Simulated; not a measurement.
# CsTeAg5S2, PBE: a self-consistent calculation at fixed positions

Program: an electronic-structure code (development build), plane waves with its own PAW datasets. The cell is a slab in vacuum. It was generated, and needn't be a real material.

## Input

Lengths are in Å, energies in eV and positions fractional. Keys for the starting density, mixing and convergence are left out.

```yaml
crystal:
  lattice:
    - [4.250608, 0.0, 0.0]
    - [0.005036, 4.22968, 0.0]
    - [0.0, 0.0, 27.42000077]
  atoms:
    - { symbol: Cs, position: [0.465572, 0.424801, 0.54161045] }
    - { symbol: Te, position: [0.504834, 0.521728, 0.33188929] }
    - { symbol: Ag, position: [0.997457, 0.967233, 0.33268083] }
    - { symbol: Ag, position: [0.969344, 0.443171, 0.41032167] }
    - { symbol: Ag, position: [0.481499, 0.92804, 0.41967186] }
    - { symbol: Ag, position: [0.956493, 0.342022, 0.66516382] }
    - { symbol: Ag, position: [0.42691, 0.855442, 0.66811071] }
    - { symbol: S, position: [0.981752, 0.925766, 0.46328149] }
    - { symbol: S, position: [0.96184, 0.833372, 0.61353197] }
kpoints:
  mp_grid: { grid: [4, 4, 1], shift: [0.5, 0.0, 0.0] }
magnetization:
  spin_polarized: false
scf:
  occupations: { method: fermi_dirac }
hamiltonian:
  pseudopotentials: { kind: paw }
  xc: pbe
basis:
  ecutwfc: 420
```

## Result

- Free energy: -52408.7068 eV per cell, -5823.1896 eV per atom (its zero depends on the PAW datasets)
- Energy extrapolated to zero smearing: -52408.6557 eV per cell
- Valence electrons: 132
- k-points at the start of the run: 8
- Spin: not polarised

Electrons near each atom are the smooth valence density's integral over a sphere (radii in Å: Cs 1.40, Te 1.40, Ag 1.40, S 1.32). The spheres may overlap, only waves up to 11 Å⁻¹ are summed, and the values aren't ionic charges.

| Atom | Electrons |
|---|---|
| Cs 1 | 6.70 |
| Te 2 | 14.04 |
| Ag 3 | 17.94 |
| Ag 4 | 18.07 |
| Ag 5 | 18.13 |
| Ag 6 | 17.99 |
| Ag 7 | 17.96 |
| S 8 | 5.39 |
| S 9 | 5.30 |

Long-wave Fourier components of the smooth valence density, as the integral over the cell of the density times exp(-iG·r), in electrons:

| h k l | d, Å | Re | Im |
|---|---|---|---|
| 0 0 1 | 27.420 | -87.4 | -11.9 |
| 0 0 2 | 13.710 | -4.77 | 22.3 |
| 0 0 3 | 9.140 | 63.4 | -28.7 |
| 0 0 4 | 6.855 | -49.3 | 28.1 |
| 0 0 5 | 5.484 | -2.23 | -18.6 |
| 0 0 6 | 4.570 | 27.6 | 1.91 |
| 1 0 0 | 4.251 | 7.26 | -0.54 |
| 0 1 0 | 4.230 | 4.76 | 8.39 |
| 1 0 1 | 4.200 | -0.70 | -2.47 |
| 1 0 -1 | 4.200 | -7.35 | 2.22 |
| 0 1 1 | 4.180 | 1.04 | -6.60 |
| 0 1 -1 | 4.180 | -6.39 | -4.00 |
| 1 0 2 | 4.060 | -6.82 | 3.90 |
| 1 0 -2 | 4.060 | 0.36 | -1.66 |

This state isn't known to be the ground state.
